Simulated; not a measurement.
# In12Ir2La2, r2SCAN: a self-consistent calculation at fixed positions

Program: an electronic-structure code (development build), plane waves with its own PAW datasets. The system is an isolated atom, molecule or cluster in a periodic box.

## Input

Lengths are in Å, energies in eV and positions fractional. Keys for the starting density, mixing and convergence are left out.

```yaml
crystal:
  lattice:
    - [13.60103, 0.0, 0.0]
    - [0.0, 13.94403, 0.0]
    - [0.0, 0.0, 14.022295]
  atoms:
    - { symbol: In, position: [0.737310286, 0.428122061, 0.449704663] }
    - { symbol: In, position: [0.711147749, 0.3508753, 0.645749479] }
    - { symbol: In, position: [0.596710558, 0.443609415, 0.254797849] }
    - { symbol: Ir, position: [0.667043538, 0.547609969, 0.59691777], spin: 1 }
    - { symbol: La, position: [0.701040325, 0.641850035, 0.349469084] }
    - { symbol: In, position: [0.624726067, 0.737081187, 0.5494958] }
    - { symbol: In, position: [0.515499239, 0.535053771, 0.460946255] }
    - { symbol: In, position: [0.589115082, 0.657175689, 0.745202151] }
    - { symbol: In, position: [0.488761113, 0.458781668, 0.656813223] }
    - { symbol: In, position: [0.477762981, 0.743772016, 0.35736402] }
    - { symbol: In, position: [0.409321163, 0.333639067, 0.365353889] }
    - { symbol: In, position: [0.381217456, 0.256227984, 0.562618162] }
    - { symbol: Ir, position: [0.329994557, 0.443771764, 0.516744382], spin: 1 }
    - { symbol: La, position: [0.369952178, 0.542883534, 0.262501107] }
    - { symbol: In, position: [0.289833347, 0.638609936, 0.471831952] }
    - { symbol: In, position: [0.262689714, 0.559885706, 0.664532502] }
kpoints:
  mp_grid: { grid: [1, 1, 1], shift: [0.0, 0.0, 0.0] }
magnetization:
  spin_polarized: true
scf:
  occupations: { method: fermi_dirac }
hamiltonian:
  pseudopotentials: { kind: paw }
  xc: r2scan
basis:
  ecutwfc: 500
```

## Result

- Free energy: -103757.1327 eV per cell, -6484.8208 eV per atom (its zero depends on the PAW datasets)
- Energy extrapolated to zero smearing: -103756.9053 eV per cell
- Valence electrons: 212
- k-points at the start of the run: 1
- Spin: collinear

Electrons near each atom are the smooth valence density's integral over a sphere (radii in Å: In 1.40, Ir 1.40, La 1.40). The spheres may overlap, only waves up to 11 Å⁻¹ are summed, and the values aren't ionic charges. The spin moments are the program's own, from other spheres that don't overlap.

| Atom | Electrons | Spin moment, μB |
|---|---|---|
| In 1 | 11.38 | 0.05 |
| In 2 | 11.31 | 0.04 |
| In 3 | 11.35 | 0.03 |
| Ir 4 | 15.84 | 0.09 |
| La 5 | 8.18 | 0.32 |
| In 6 | 11.39 | 0.05 |
| In 7 | 11.45 | 0.01 |
| In 8 | 11.33 | 0.04 |
| In 9 | 11.36 | 0.00 |
| In 10 | 11.35 | 0.05 |
| In 11 | 11.37 | 0.06 |
| In 12 | 11.32 | 0.04 |
| Ir 13 | 15.81 | 0.12 |
| La 14 | 8.16 | 0.34 |
| In 15 | 11.37 | 0.06 |
| In 16 | 11.33 | 0.04 |

Long-wave Fourier components of the smooth valence density, as its integral over the cell times exp(-iG·r), in electrons:

| h k l | d, Å | Re | Im |
|---|---|---|---|
| 0 0 1 | 14.022 | -136 | 4.26 |
| 0 1 0 | 13.944 | -138 | 15.7 |
| 1 0 0 | 13.601 | -122 | 8.22 |
| 0 1 1 | 9.887 | 86.8 | -10.2 |
| 0 1 -1 | 9.887 | 83.5 | -0.97 |
| 1 0 1 | 9.763 | 65.2 | 5.85 |
| 1 0 -1 | 9.763 | 80.4 | -4.31 |
| 1 1 0 | 9.736 | 63.9 | -17.1 |
| 1 -1 0 | 9.736 | 84.4 | 5.53 |
| 1 1 1 | 7.997 | -31.0 | 1.29 |
| 1 1 -1 | 7.997 | -33.8 | 8.34 |
| 1 -1 1 | 7.997 | -50.5 | -2.95 |
| 1 -1 -1 | 7.997 | -50.2 | -3.24 |
| 0 0 2 | 7.011 | 17.0 | -15.2 |

This state isn't known to be the ground state.
